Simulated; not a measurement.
# ThCl6Cs2, a composed functional: a self-consistent calculation at fixed positions

Program: an electronic-structure code (development build), plane waves with its own PAW datasets. The cell is strained, with displaced atoms. It was generated, and needn't be a real material.

## Input

Lengths are in Å, energies in eV and positions fractional. Keys for the starting density, mixing and convergence are left out.

```yaml
crystal:
  lattice:
    - [7.698783, -0.01957, -0.038307]
    - [-3.86634, 6.654716, -0.105316]
    - [-0.030378, -0.113976, 5.97068]
  atoms:
    - { symbol: Th, position: [0.018072, 0.014139, 0.001681] }
    - { symbol: Cl, position: [0.178254, 0.828889, 0.257218] }
    - { symbol: Cl, position: [0.173283, 0.353005, 0.264311] }
    - { symbol: Cl, position: [0.641801, 0.828059, 0.260893] }
    - { symbol: Cl, position: [0.814928, 0.170572, 0.753739] }
    - { symbol: Cl, position: [0.368685, 0.187435, 0.752127] }
    - { symbol: Cl, position: [0.826642, 0.649775, 0.746602] }
    - { symbol: Cs, position: [0.327874, 0.665591, 0.746378] }
    - { symbol: Cs, position: [0.661913, 0.330355, 0.256834] }
kpoints:
  mp_grid: { grid: [3, 3, 3], shift: [0.0, 0.5, 0.0] }
magnetization:
  spin_polarized: false
scf:
  occupations: { method: fermi_dirac }
  lower_state_search: "off"
hamiltonian:
  pseudopotentials: { kind: paw }
  xc: { exchange: pbe, correlation: lyp }
basis:
  ecutwfc: 420
```

## Result

- Free energy: -31051.7911 eV per cell, -3450.1990 eV per atom (its zero depends on the PAW datasets)
- Energy extrapolated to zero smearing: -31051.7911 eV per cell
- Valence electrons: 72
- k-points at the start of the run: 14
- Spin: not polarised

Electrons near each atom are the smooth valence density's integral over a sphere (radii in Å: Th 1.40, Cl 1.28, Cs 1.40). The spheres may overlap, only waves up to 11 Å⁻¹ are summed, and the values aren't ionic charges.

| Atom | Electrons |
|---|---|
| Th 1 | 8.37 |
| Cl 2 | 6.21 |
| Cl 3 | 6.22 |
| Cl 4 | 6.18 |
| Cl 5 | 6.20 |
| Cl 6 | 6.20 |
| Cl 7 | 6.20 |
| Cs 8 | 6.67 |
| Cs 9 | 6.67 |

Long-wave Fourier components of the smooth valence density, as its integral over the cell times exp(-iG·r), in electrons:

| h k l | d, Å | Re | Im |
|---|---|---|---|
| 1 -1 0 | 6.676 | 4.93 | -0.35 |
| 1 0 0 | 6.645 | 4.80 | -0.77 |
| 0 1 0 | 6.641 | 5.93 | -1.00 |
| 0 0 1 | 5.967 | 6.88 | -0.06 |
| 0 1 -1 | 4.525 | 5.88 | -0.33 |
| 1 0 -1 | 4.502 | 8.37 | -0.35 |
| 1 -1 1 | 4.472 | 8.03 | -0.68 |
| 1 -1 -1 | 4.427 | 4.85 | -0.32 |
| 1 0 1 | 4.380 | 4.70 | -0.72 |
| 0 1 1 | 4.357 | 7.91 | -1.48 |
| 2 -1 0 | 3.849 | 5.62 | -0.49 |
| 1 -2 0 | 3.847 | 5.33 | 0.70 |
| 1 1 0 | 3.829 | 5.37 | 0.26 |
| 2 -2 0 | 3.338 | -11.8 | -0.73 |

This state isn't known to be the ground state.
